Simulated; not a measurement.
# Ga, PBE: a self-consistent calculation at fixed positions

Program: an electronic-structure code (development build), plane waves with its own PAW datasets. The system is an isolated atom, molecule or cluster in a periodic box.

## Input

Lengths are in Å, energies in eV and positions fractional. Keys for the starting density, mixing and convergence are left out.

```yaml
crystal:
  lattice:
    - [5.822994, 0.0, 0.0]
    - [0.0, 7.838435, 0.0]
    - [0.0, 0.0, 8.735585]
  atoms:
    - { symbol: Ga, position: [0.81351, 0.247033, 0.337772] }
kpoints:
  mp_grid: { grid: [1, 1, 1], shift: [0.0, 0.0, 0.0] }
magnetization:
  spin_polarized: false
scf:
  occupations: { method: fermi_dirac }
  lower_state_search: "off"
hamiltonian:
  pseudopotentials: { kind: paw }
  xc: pbe
basis:
  ecutwfc: 420
```

## Result

- Free energy: -3780.4091 eV per cell, -3780.4091 eV per atom (its zero depends on the PAW datasets)
- Energy extrapolated to zero smearing: -3780.2941 eV per cell
- Valence electrons: 13
- k-points at the start of the run: 1
- Spin: not polarised

Electrons near each atom are the smooth valence density's integral over a sphere (radii in Å: Ga 1.40). The spheres may overlap, only waves up to 11 Å⁻¹ are summed, and the values aren't ionic charges.

| Atom | Electrons |
|---|---|
| Ga 1 | 11.47 |

Long-wave Fourier components of the smooth valence density, as its integral over the cell times exp(-iG·r), in electrons:

| h k l | d, Å | Re | Im |
|---|---|---|---|
| 0 0 1 | 8.736 | -6.37 | -10.4 |
| 0 1 0 | 7.838 | 0.22 | -12.0 |
| 0 1 1 | 5.834 | -9.80 | 5.79 |
| 0 1 -1 | 5.834 | 9.59 | 6.14 |
| 1 0 0 | 5.823 | 4.49 | 10.7 |
| 1 0 1 | 4.845 | 6.39 | -8.94 |
| 1 0 -1 | 4.845 | -10.9 | -1.67 |
| 1 1 0 | 4.674 | 10.1 | -4.04 |
| 1 -1 0 | 4.674 | -9.95 | 4.42 |
| 0 0 2 | 4.368 | -4.71 | 9.31 |
| 1 1 1 | 4.121 | -8.36 | -6.21 |
| 1 1 -1 | 4.121 | -1.77 | 10.3 |
| 1 -1 1 | 4.121 | 8.59 | 5.90 |
| 1 -1 -1 | 4.121 | 1.39 | -10.3 |

This state isn't known to be the ground state.
